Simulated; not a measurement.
# Sm2Se8Ge2K2, a composed functional: a self-consistent calculation at fixed positions

Program: an electronic-structure code (development build), plane waves with its own PAW datasets. The cell is strained, with displaced atoms. It was generated, and needn't be a real material.

## Input

Lengths are in Å, energies in eV and positions fractional. Keys for the starting density, mixing and convergence are left out.

```yaml
crystal:
  lattice:
    - [6.599261, 0.074009, -0.123656]
    - [0.076406, 6.885383, 0.021597]
    - [-2.885201, -0.004333, 8.618174]
  atoms:
    - { symbol: Sm, position: [0.267422, 0.306199, 0.448769] }
    - { symbol: Sm, position: [0.722887, 0.801341, 0.559479] }
    - { symbol: Se, position: [0.467553, 0.051565, 0.707132] }
    - { symbol: Se, position: [0.530696, 0.565831, 0.298815] }
    - { symbol: Se, position: [0.528567, 0.516834, 0.700845] }
    - { symbol: Se, position: [0.460817, 0.007292, 0.236294] }
    - { symbol: Ge, position: [0.22, 0.748538, 0.686385] }
    - { symbol: Ge, position: [0.680638, 0.221149, 0.320609] }
    - { symbol: Se, position: [0.923606, 0.237357, 0.153108] }
    - { symbol: Se, position: [0.037762, 0.759623, 0.844931] }
    - { symbol: Se, position: [0.046454, 0.699506, 0.423107] }
    - { symbol: Se, position: [0.94588, 0.197456, 0.625625] }
    - { symbol: K, position: [0.766158, 0.78364, 0.055355] }
    - { symbol: K, position: [0.217599, 0.296445, 0.919141] }
kpoints:
  mp_grid: { grid: [3, 3, 2], shift: [0.5, 0.0, 0.0] }
magnetization:
  spin_polarized: false
scf:
  occupations: { method: fermi_dirac, width: 0.0158 }
  lower_state_search: standard
hamiltonian:
  pseudopotentials: { kind: paw }
  xc: { exchange: r2scan, correlation: pbesol }
basis:
  ecutwfc: 500
```

## Result

- Free energy: -72123.6560 eV per cell, -5151.6897 eV per atom (its zero depends on the PAW datasets)
- Energy extrapolated to zero smearing: -72123.6464 eV per cell
- Valence electrons: 206
- k-points at the start of the run: 10
- Spin: not polarised

Electrons near each atom are the smooth valence density's integral over a sphere (radii in Å: Sm 1.40, Se 1.40, Ge 1.40, K 1.40). The spheres may overlap, only waves up to 11 Å⁻¹ are summed, and the values aren't ionic charges.

| Atom | Electrons |
|---|---|
| Sm 1 | 13.63 |
| Sm 2 | 13.71 |
| Se 3 | 15.06 |
| Se 4 | 15.08 |
| Se 5 | 15.14 |
| Se 6 | 15.38 |
| Ge 7 | 13.20 |
| Ge 8 | 13.20 |
| Se 9 | 15.03 |
| Se 10 | 15.29 |
| Se 11 | 15.16 |
| Se 12 | 15.01 |
| K 13 | 7.82 |
| K 14 | 7.85 |

Long-wave Fourier components of the smooth valence density, as its integral over the cell times exp(-iG·r), in electrons:

| h k l | d, Å | Re | Im |
|---|---|---|---|
| 0 0 1 | 8.562 | -42.1 | 5.45 |
| 0 1 0 | 6.884 | 3.93 | 2.58 |
| 1 0 0 | 6.217 | -6.53 | 2.03 |
| 1 0 -1 | 6.095 | -9.64 | -9.64 |
| 0 1 1 | 5.383 | -17.4 | -0.42 |
| 0 1 -1 | 5.347 | 30.7 | -4.85 |
| 1 1 0 | 4.668 | 2.07 | 10.4 |
| 1 1 -1 | 4.605 | 5.34 | -14.2 |
| 1 -1 0 | 4.562 | -1.60 | 0.31 |
| 1 -1 -1 | 4.524 | -13.1 | -9.51 |
| 1 0 1 | 4.381 | 29.4 | 12.3 |
| 0 0 2 | 4.281 | -36.9 | -10.4 |
| 1 0 -2 | 4.255 | 21.1 | -3.33 |
| 1 1 1 | 3.730 | -11.9 | -2.94 |

This state isn't known to be the ground state.
